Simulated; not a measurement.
# In2V2O8, r2SCAN: a self-consistent calculation at fixed positions

Program: an electronic-structure code (development build), plane waves with its own PAW datasets. The cell is a known structure type with other elements put in, at an estimated volume. It was generated, and needn't be a real material.

## Input

Lengths are in Å, energies in eV and positions fractional. Keys for the starting density, mixing and convergence are left out.

```yaml
crystal:
  lattice:
    - [5.156122, 0.0, 0.0]
    - [0.0, 5.784499, 0.0]
    - [-0.095585, 0.0, 4.845953]
  atoms:
    - { symbol: In, position: [0.25, 0.3175, 0.5] }
    - { symbol: In, position: [0.75, 0.6825, 0.5] }
    - { symbol: V, position: [0.25, 0.8221, 0.0] }
    - { symbol: V, position: [0.75, 0.1779, 0.0] }
    - { symbol: O, position: [0.901, 0.382, 0.26] }
    - { symbol: O, position: [0.599, 0.382, 0.74] }
    - { symbol: O, position: [0.099, 0.618, 0.74] }
    - { symbol: O, position: [0.401, 0.618, 0.26] }
    - { symbol: O, position: [0.438, 0.102, 0.217] }
    - { symbol: O, position: [0.062, 0.102, 0.783] }
    - { symbol: O, position: [0.562, 0.898, 0.783] }
    - { symbol: O, position: [0.938, 0.898, 0.217] }
kpoints:
  mp_grid: { grid: [4, 3, 4], shift: [0.0, 0.5, 0.0] }
magnetization:
  spin_polarized: false
scf:
  occupations: { method: fermi_dirac }
  lower_state_search: "off"
hamiltonian:
  pseudopotentials: { kind: paw }
  xc: r2scan
basis:
  ecutwfc: 500
```

## Result

- Free energy: -21610.4119 eV per cell, -1800.8677 eV per atom (its zero depends on the PAW datasets)
- Energy extrapolated to zero smearing: -21610.4115 eV per cell
- Valence electrons: 100
- k-points at the start of the run: 20
- Spin: not polarised

Electrons near each atom are the smooth valence density's integral over a sphere (radii in Å: In 1.40, V 1.40, O 0.95). The spheres may overlap, only waves up to 11 Å⁻¹ are summed, and the values aren't ionic charges.

| Atom | Electrons |
|---|---|
| In 1 | 11.55 |
| In 2 | 11.55 |
| V 3 | 12.71 |
| V 4 | 12.71 |
| O 5 | 5.67 |
| O 6 | 5.67 |
| O 7 | 5.67 |
| O 8 | 5.67 |
| O 9 | 5.66 |
| O 10 | 5.66 |
| O 11 | 5.66 |
| O 12 | 5.66 |

Long-wave Fourier components of the smooth valence density, as its integral over the cell times exp(-iG·r), in electrons:

| h k l | d, Å | Re | Im |
|---|---|---|---|
| 0 1 0 | 5.785 | 2.26 | 0.00 |
| 0 0 1 | 4.846 | 3.83 | 0.00 |
| 1 1 0 | 3.849 | 3.98 | 0.00 |
| 1 -1 0 | 3.849 | -3.98 | 0.00 |
| 0 1 1 | 3.715 | 19.3 | 0.00 |
| 0 1 -1 | 3.715 | 19.3 | 0.00 |
| 1 1 -1 | 3.036 | 27.1 | 0.00 |
| 1 -1 -1 | 3.036 | -27.1 | 0.00 |
| 1 1 1 | 2.992 | 26.6 | 0.00 |
| 1 -1 1 | 2.992 | -26.6 | 0.00 |
| 0 2 0 | 2.892 | -12.8 | 0.00 |
| 2 0 0 | 2.578 | -10.9 | 0.00 |
| 1 2 0 | 2.522 | 5.95 | 0.00 |
| 1 -2 0 | 2.522 | -5.95 | 0.00 |

This state isn't known to be the ground state.
